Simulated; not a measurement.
# MnAl, a composed functional: a self-consistent calculation at fixed positions

Program: an electronic-structure code (development build), plane waves with its own PAW datasets. The cell is a known structure type with other elements put in, at an estimated volume. It was generated, and needn't be a real material.

## Input

Lengths are in Å, energies in eV and positions fractional. Keys for the starting density, mixing and convergence are left out.

```yaml
crystal:
  lattice:
    - [3.01765168, 0.0, 0.0]
    - [0.0, 3.01765168, 0.0]
    - [0.0, 0.0, 3.01765168]
  atoms:
    - { symbol: Mn, position: [0.5, 0.5, 0.5] }
    - { symbol: Al, position: [0.0, 0.0, 0.0] }
kpoints:
  mp_grid: { grid: [6, 6, 6], shift: [0.0, 0.0, 0.0] }
magnetization:
  spin_polarized: false
scf:
  occupations: { method: fermi_dirac, width: 0.0423 }
  lower_state_search: "off"
hamiltonian:
  pseudopotentials: { kind: paw }
  xc:
    exchange: { pbe: { weight: 1.0, kappa: 1.139, mu: 0.261 } }
    correlation: lda
basis:
  ecutwfc: 420
```

## Result

- Free energy: -4501.5907 eV per cell, -2250.7953 eV per atom (its zero depends on the PAW datasets)
- Energy extrapolated to zero smearing: -4501.5727 eV per cell
- Valence electrons: 18
- k-points at the start of the run: 20
- Spin: not polarised

Electrons near each atom are the smooth valence density's integral over a sphere (radii in Å: Mn 1.40, Al 1.40). The spheres may overlap, only waves up to 11 Å⁻¹ are summed, and the values aren't ionic charges.

| Atom | Electrons |
|---|---|
| Mn 1 | 14.64 |
| Al 2 | 2.39 |

Long-wave Fourier components of the smooth valence density, as the integral over the cell of the density times exp(-iG·r), in electrons:

| h k l | d, Å | Re | Im |
|---|---|---|---|
| 0 0 1 | 3.018 | -9.96 | 0.00 |
| 0 1 0 | 3.018 | -9.96 | 0.00 |
| 1 0 0 | 3.018 | -9.96 | 0.00 |
| 0 1 1 | 2.134 | 7.91 | 0.00 |
| 0 1 -1 | 2.134 | 7.91 | 0.00 |
| 1 0 1 | 2.134 | 7.91 | 0.00 |
| 1 0 -1 | 2.134 | 7.91 | 0.00 |
| 1 1 0 | 2.134 | 7.91 | 0.00 |
| 1 -1 0 | 2.134 | 7.91 | 0.00 |
| 1 1 1 | 1.742 | -6.61 | 0.00 |
| 1 1 -1 | 1.742 | -6.61 | 0.00 |
| 1 -1 1 | 1.742 | -6.61 | 0.00 |
| 1 -1 -1 | 1.742 | -6.61 | 0.00 |
| 0 0 2 | 1.509 | 5.17 | 0.00 |

This state isn't known to be the ground state. Spin polarisation was switched off, and a magnetic state may lie much lower.
